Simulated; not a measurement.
# C2Cl6F6Re2, a composed functional: a self-consistent calculation at fixed positions

Program: an electronic-structure code (development build), plane waves with its own PAW datasets. The cell is a known structure type with other elements put in, at an estimated volume. It was generated, and needn't be a real material.

## Input

Lengths are in Å, energies in eV and positions fractional. Keys for the starting density, mixing and convergence are left out.

```yaml
crystal:
  lattice:
    - [5.77573, 4.654215, 0.0]
    - [5.77573, -4.654215, 0.0]
    - [0.293152, 0.0, -6.170548]
  atoms:
    - { symbol: C, position: [0.3542, 0.3542, 0.2408] }
    - { symbol: C, position: [0.6458, 0.6458, 0.7592] }
    - { symbol: Cl, position: [0.3005, 0.9488, 0.19383] }
    - { symbol: Cl, position: [0.0512, 0.6995, 0.80617] }
    - { symbol: Cl, position: [0.6995, 0.0512, 0.80617] }
    - { symbol: Cl, position: [0.9488, 0.3005, 0.19383] }
    - { symbol: F, position: [0.37036, 0.37036, 0.0265] }
    - { symbol: F, position: [0.62964, 0.62964, 0.9735] }
    - { symbol: Cl, position: [0.17275, 0.17275, 0.6389] }
    - { symbol: Cl, position: [0.82725, 0.82725, 0.3611] }
    - { symbol: Re, position: [0.19175, 0.19175, 0.31805] }
    - { symbol: Re, position: [0.80825, 0.80825, 0.68195] }
    - { symbol: F, position: [0.52016, 0.29056, 0.3157] }
    - { symbol: F, position: [0.70944, 0.47984, 0.6843] }
    - { symbol: F, position: [0.47984, 0.70944, 0.6843] }
    - { symbol: F, position: [0.29056, 0.52016, 0.3157] }
kpoints:
  mp_grid: { grid: [3, 3, 3], shift: [0.5, 0.5, 0.5] }
magnetization:
  spin_polarized: false
scf:
  occupations: { method: fermi_dirac }
  lower_state_search: "off"
hamiltonian:
  pseudopotentials: { kind: paw }
  xc: { exchange: { rpw86: 0.79, pbe: 0.21 }, correlation: pbe }
basis:
  ecutwfc: 420
```

## Result

- Free energy: -33785.5560 eV per cell, -2111.5973 eV per atom (its zero depends on the PAW datasets)
- Energy extrapolated to zero smearing: -33785.3658 eV per cell
- Valence electrons: 122
- k-points at the start of the run: 10
- Spin: not polarised

Electrons near each atom are the smooth valence density's integral over a sphere (radii in Å: C 1.06, Cl 1.28, F 0.96, Re 1.40). The spheres may overlap, only waves up to 11 Å⁻¹ are summed, and the values aren't ionic charges.

| Atom | Electrons |
|---|---|
| C 1 | 6.06 |
| C 2 | 6.06 |
| Cl 3 | 6.59 |
| Cl 4 | 6.59 |
| Cl 5 | 6.59 |
| Cl 6 | 6.59 |
| F 7 | 6.88 |
| F 8 | 6.88 |
| Cl 9 | 6.59 |
| Cl 10 | 6.59 |
| Re 11 | 15.22 |
| Re 12 | 15.22 |
| F 13 | 6.89 |
| F 14 | 6.89 |
| F 15 | 6.89 |
| F 16 | 6.89 |

Long-wave Fourier components of the smooth valence density, as its integral over the cell times exp(-iG·r), in electrons:

| h k l | d, Å | Re | Im |
|---|---|---|---|
| 0 1 0 | 7.245 | -7.00 | 0.00 |
| 1 0 0 | 7.245 | -7.00 | 0.00 |
| 0 0 1 | 6.170 | -7.16 | 0.00 |
| 1 1 0 | 5.769 | -17.6 | 0.00 |
| 0 1 1 | 4.768 | -41.3 | 0.00 |
| 1 0 1 | 4.768 | -41.3 | 0.00 |
| 1 -1 0 | 4.654 | 42.3 | 0.00 |
| 0 1 -1 | 4.630 | 27.6 | 0.00 |
| 1 0 -1 | 4.630 | 27.6 | 0.00 |
| 1 1 1 | 4.318 | 8.56 | 0.00 |
| 1 1 -1 | 4.118 | 2.49 | 0.00 |
| 1 -1 1 | 3.716 | -6.93 | 0.00 |
| 1 -1 -1 | 3.716 | -6.93 | 0.00 |
| 0 2 0 | 3.622 | -20.4 | 0.00 |

This state isn't known to be the ground state.
